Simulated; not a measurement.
# F8Cs2As2, PBE: a self-consistent calculation at fixed positions

Program: an electronic-structure code (development build), plane waves with its own PAW datasets. The cell matches entry 7117910 of the Crystallography Open Database, at 0.970 times its volume per atom.

## Input

Lengths are in Å, energies in eV and positions fractional. Keys for the starting density, mixing and convergence are left out.

```yaml
crystal:
  lattice:
    - [6.53051, 0.0, 0.0]
    - [0.0, 4.823485, 0.0]
    - [-3.138478, 0.0, 7.799329]
  atoms:
    - { symbol: F, position: [0.5457, 0.956, 0.704] }
    - { symbol: F, position: [0.4543, 0.456, 0.296] }
    - { symbol: Cs, position: [0.09711, 0.7934, 0.78213] }
    - { symbol: Cs, position: [0.90289, 0.2934, 0.21787] }
    - { symbol: F, position: [0.494, 0.3642, 0.8738] }
    - { symbol: F, position: [0.506, 0.8642, 0.1262] }
    - { symbol: As, position: [0.54168, 0.2912, 0.68915] }
    - { symbol: As, position: [0.45832, 0.7912, 0.31085] }
    - { symbol: F, position: [0.8398, 0.315, 0.8337] }
    - { symbol: F, position: [0.1602, 0.815, 0.1663] }
    - { symbol: F, position: [0.2339, 0.283, 0.5867] }
    - { symbol: F, position: [0.7661, 0.783, 0.4133] }
kpoints:
  mp_grid: { grid: [3, 4, 3], shift: [0.0, 0.0, 0.0] }
magnetization:
  spin_polarized: false
scf:
  occupations: { method: fermi_dirac }
  lower_state_search: "off"
hamiltonian:
  pseudopotentials: { kind: paw }
  xc: pbe
basis:
  ecutwfc: 420
```

## Result

- Free energy: -27526.4114 eV per cell, -2293.8676 eV per atom (its zero depends on the PAW datasets)
- Energy extrapolated to zero smearing: -27526.4114 eV per cell
- Valence electrons: 104
- k-points at the start of the run: 15
- Spin: not polarised

Electrons near each atom are the smooth valence density's integral over a sphere (radii in Å: F 0.96, Cs 1.40, As 1.40). The spheres may overlap, only waves up to 11 Å⁻¹ are summed, and the values aren't ionic charges.

| Atom | Electrons |
|---|---|
| F 1 | 6.86 |
| F 2 | 6.86 |
| Cs 3 | 6.70 |
| Cs 4 | 6.70 |
| F 5 | 6.78 |
| F 6 | 6.78 |
| As 7 | 16.05 |
| As 8 | 16.05 |
| F 9 | 6.74 |
| F 10 | 6.74 |
| F 11 | 6.74 |
| F 12 | 6.74 |

Long-wave Fourier components of the smooth valence density, as the integral over the cell of the density times exp(-iG·r), in electrons:

| h k l | d, Å | Re | Im |
|---|---|---|---|
| 0 0 1 | 7.799 | -6.51 | 0.00 |
| 1 0 0 | 6.058 | -31.9 | 0.00 |
| 1 0 -1 | 5.989 | 13.4 | 0.00 |
| 0 1 1 | 4.102 | 31.1 | -3.15 |
| 0 1 -1 | 4.102 | -31.1 | 3.15 |
| 1 0 1 | 4.100 | 1.19 | 0.00 |
| 1 0 -2 | 4.036 | 27.3 | 0.00 |
| 0 0 2 | 3.900 | -35.1 | 0.00 |
| 1 1 0 | 3.774 | 6.72 | -0.96 |
| 1 -1 0 | 3.774 | -6.72 | -0.96 |
| 1 1 -1 | 3.756 | 37.3 | -4.35 |
| 1 -1 -1 | 3.756 | -37.3 | -4.35 |
| 2 0 -1 | 3.265 | -7.55 | 0.00 |
| 1 1 1 | 3.124 | -7.69 | -4.80 |

This state isn't known to be the ground state.
